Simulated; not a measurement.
# Ho2Ir4, PBEsol: a self-consistent calculation at fixed positions

Program: an electronic-structure code (development build), plane waves with its own PAW datasets. The cell is a known structure type with other elements put in, at an estimated volume. It was generated, and needn't be a real material.

## Input

Lengths are in Å, energies in eV and positions fractional. Keys for the starting density, mixing and convergence are left out.

```yaml
crystal:
  lattice:
    - [0.0, 3.677826, 3.677826]
    - [3.677826, 0.0, 3.677826]
    - [3.677826, 3.677826, 0.0]
  atoms:
    - { symbol: Ho, position: [0.0, 0.0, 0.0] }
    - { symbol: Ho, position: [0.25, 0.25, 0.25] }
    - { symbol: Ir, position: [0.625, 0.625, 0.625] }
    - { symbol: Ir, position: [0.125, 0.625, 0.625] }
    - { symbol: Ir, position: [0.625, 0.625, 0.125] }
    - { symbol: Ir, position: [0.625, 0.125, 0.625] }
kpoints:
  mp_grid: { grid: [4, 4, 4], shift: [0.0, 0.0, 0.0] }
magnetization:
  spin_polarized: false
scf:
  occupations: { method: fermi_dirac, width: 0.07 }
  lower_state_search: "off"
hamiltonian:
  pseudopotentials: { kind: paw }
  xc: pbesol
basis:
  ecutwfc: 420
```

## Result

- Free energy: -69611.4284 eV per cell, -11601.9047 eV per atom (its zero depends on the PAW datasets)
- Energy extrapolated to zero smearing: -69611.0344 eV per cell
- Valence electrons: 110
- k-points at the start of the run: 8
- Spin: not polarised

Electrons near each atom are the smooth valence density's integral over a sphere (radii in Å: Ho 1.40, Ir 1.40). The spheres may overlap, only waves up to 11 Å⁻¹ are summed, and the values aren't ionic charges.

| Atom | Electrons |
|---|---|
| Ho 1 | 19.16 |
| Ho 2 | 19.16 |
| Ir 3 | 16.32 |
| Ir 4 | 16.32 |
| Ir 5 | 16.32 |
| Ir 6 | 16.32 |

Long-wave Fourier components of the smooth valence density, as its integral over the cell times exp(-iG·r), in electrons:

| h k l | d, Å | Re | Im |
|---|---|---|---|
| 0 0 1 | 4.247 | -1.71 | 1.71 |
| 0 1 0 | 4.247 | -1.71 | 1.71 |
| 1 0 0 | 4.247 | -1.71 | 1.71 |
| 1 1 1 | 4.247 | -1.71 | -1.71 |
| 0 1 -1 | 2.601 | 24.2 | 0.00 |
| 1 0 -1 | 2.601 | 24.2 | 0.00 |
| 1 1 2 | 2.601 | 24.2 | 0.00 |
| 1 2 1 | 2.601 | 24.2 | 0.00 |
| 1 -1 0 | 2.601 | 24.2 | 0.00 |
| 2 1 1 | 2.601 | 24.2 | 0.00 |
| 1 2 2 | 2.218 | 20.1 | -20.1 |
| 2 1 2 | 2.218 | 20.1 | -20.1 |
| 0 1 2 | 2.218 | 20.1 | 20.1 |
| 0 2 1 | 2.218 | 20.1 | 20.1 |

This state isn't known to be the ground state.
